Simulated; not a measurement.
# Tl6Br2O2, PBE: a self-consistent calculation at fixed positions

Program: an electronic-structure code (development build), plane waves with its own PAW datasets. The cell is a known structure type with other elements put in, then strained and with its atoms displaced. It was generated, and needn't be a real material.

## Input

Lengths are in Å, energies in eV and positions fractional. Keys for the starting density, mixing and convergence are left out.

```yaml
crystal:
  lattice:
    - [3.607447, 6.048444, 0.100143]
    - [-3.71953, 6.113155, 0.009894]
    - [0.080313, 0.056535, 6.379757]
  atoms:
    - { symbol: Tl, position: [0.158067, 0.170012, 0.254357] }
    - { symbol: Tl, position: [0.83598, 0.311235, 0.74203] }
    - { symbol: Tl, position: [0.699149, 0.152543, 0.247881] }
    - { symbol: Tl, position: [0.834376, 0.84343, 0.759465] }
    - { symbol: Tl, position: [0.163592, 0.687693, 0.256092] }
    - { symbol: Tl, position: [0.325611, 0.843156, 0.781914] }
    - { symbol: Br, position: [0.659708, 0.648408, 0.248007] }
    - { symbol: Br, position: [0.341873, 0.323378, 0.749057] }
    - { symbol: O, position: [0.006703, 0.009255, 0.983572] }
    - { symbol: O, position: [0.997102, 0.991669, 0.497298] }
kpoints:
  mp_grid: { grid: [3, 3, 3], shift: [0.5, 0.0, 0.0] }
magnetization:
  spin_polarized: false
scf:
  occupations: { method: fermi_dirac, width: 0.0365 }
  lower_state_search: "off"
hamiltonian:
  pseudopotentials: { kind: paw }
  xc: pbe
basis:
  ecutwfc: 420
```

## Result

- Free energy: -75367.7414 eV per cell, -7536.7741 eV per atom (its zero depends on the PAW datasets)
- Energy extrapolated to zero smearing: -75367.7414 eV per cell
- Valence electrons: 104
- k-points at the start of the run: 14
- Spin: not polarised

Electrons near each atom are the smooth valence density's integral over a sphere (radii in Å: Tl 1.40, Br 1.40, O 0.95). The spheres may overlap, only waves up to 11 Å⁻¹ are summed, and the values aren't ionic charges.

| Atom | Electrons |
|---|---|
| Tl 1 | 11.17 |
| Tl 2 | 11.19 |
| Tl 3 | 11.20 |
| Tl 4 | 11.18 |
| Tl 5 | 11.18 |
| Tl 6 | 11.20 |
| Br 7 | 6.00 |
| Br 8 | 6.00 |
| O 9 | 5.54 |
| O 10 | 5.52 |

Long-wave Fourier components of the smooth valence density, as its integral over the cell times exp(-iG·r), in electrons:

| h k l | d, Å | Re | Im |
|---|---|---|---|
| 0 0 1 | 6.378 | 1.72 | 0.28 |
| 0 1 0 | 6.325 | 20.7 | -0.92 |
| 1 0 0 | 6.223 | 19.3 | 0.86 |
| 1 1 0 | 6.079 | 21.2 | -1.10 |
| 1 0 1 | 4.524 | -8.34 | -2.48 |
| 0 1 -1 | 4.519 | 7.64 | 0.16 |
| 0 1 1 | 4.464 | -4.55 | 3.33 |
| 1 1 1 | 4.441 | 5.94 | -2.67 |
| 1 0 -1 | 4.387 | 5.84 | 0.07 |
| 1 1 -1 | 4.361 | -5.33 | -0.68 |
| 1 -1 0 | 3.662 | 2.02 | 1.78 |
| 1 2 0 | 3.574 | 1.76 | 1.16 |
| 2 1 0 | 3.519 | 1.67 | 2.56 |
| 1 -1 1 | 3.211 | 0.26 | 0.40 |

This state isn't known to be the ground state.
